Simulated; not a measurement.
# Nd6Ga6, r2SCAN: a self-consistent calculation at fixed positions

Program: an electronic-structure code (development build), plane waves with its own PAW datasets. The cell matches entry 2300740 of the Crystallography Open Database, at 1.030 times its volume per atom.

## Input

Lengths are in Å, energies in eV and positions fractional. Keys for the starting density, mixing and convergence are left out.

```yaml
crystal:
  lattice:
    - [6.22629622, 6.19196374, 0.0]
    - [6.22629622, -6.19196374, 0.0]
    - [0.0, 0.0, -4.21905788]
  atoms:
    - { symbol: Nd, position: [0.68362, 0.97786, 0.75] }
    - { symbol: Nd, position: [0.31638, 0.02214, 0.25] }
    - { symbol: Nd, position: [0.97786, 0.68362, 0.25] }
    - { symbol: Nd, position: [0.02214, 0.31638, 0.75] }
    - { symbol: Nd, position: [0.33632, 0.66368, 0.75] }
    - { symbol: Nd, position: [0.66368, 0.33632, 0.25] }
    - { symbol: Ga, position: [0.05919, 0.94081, 0.75] }
    - { symbol: Ga, position: [0.94081, 0.05919, 0.25] }
    - { symbol: Ga, position: [0.40512, 0.28838, 0.75] }
    - { symbol: Ga, position: [0.59488, 0.71162, 0.25] }
    - { symbol: Ga, position: [0.28838, 0.40512, 0.25] }
    - { symbol: Ga, position: [0.71162, 0.59488, 0.75] }
kpoints:
  mp_grid: { grid: [2, 2, 4], shift: [0.0, 0.0, 0.5] }
magnetization:
  spin_polarized: false
scf:
  occupations: { method: cold, width: 0.2151 }
hamiltonian:
  pseudopotentials: { kind: paw }
  xc: r2scan
basis:
  ecutwfc: 500
```

## Result

- Free energy: -66801.4546 eV per cell, -5566.7879 eV per atom (its zero depends on the PAW datasets)
- Energy extrapolated to zero smearing: -66801.2617 eV per cell
- Valence electrons: 162
- k-points at the start of the run: 6
- Spin: not polarised

Electrons near each atom are the smooth valence density's integral over a sphere (radii in Å: Nd 1.40, Ga 1.40). The spheres may overlap, only waves up to 11 Å⁻¹ are summed, and the values aren't ionic charges.

| Atom | Electrons |
|---|---|
| Nd 1 | 11.46 |
| Nd 2 | 11.46 |
| Nd 3 | 11.46 |
| Nd 4 | 11.46 |
| Nd 5 | 11.48 |
| Nd 6 | 11.48 |
| Ga 7 | 12.16 |
| Ga 8 | 12.16 |
| Ga 9 | 12.11 |
| Ga 10 | 12.11 |
| Ga 11 | 12.11 |
| Ga 12 | 12.11 |

Long-wave Fourier components of the smooth valence density, as its integral over the cell times exp(-iG·r), in electrons:

| h k l | d, Å | Re | Im |
|---|---|---|---|
| 0 1 0 | 8.781 | -1.59 | 0.00 |
| 1 0 0 | 8.781 | -1.59 | 0.00 |
| 1 1 0 | 6.226 | 5.99 | 0.00 |
| 1 -1 0 | 6.192 | 29.6 | 0.00 |
| 0 2 0 | 4.391 | 1.40 | 0.00 |
| 2 0 0 | 4.391 | 1.40 | 0.00 |
| 1 2 0 | 3.936 | 27.1 | 0.00 |
| 2 1 0 | 3.936 | 27.1 | 0.00 |
| 0 1 1 | 3.803 | -0.43 | 0.00 |
| 0 1 -1 | 3.803 | 0.43 | 0.00 |
| 1 0 1 | 3.803 | 0.43 | 0.00 |
| 1 0 -1 | 3.803 | -0.43 | 0.00 |
| 1 -1 1 | 3.487 | -3.25 | 0.00 |
| 1 -1 -1 | 3.487 | 3.25 | 0.00 |

This state isn't known to be the ground state.
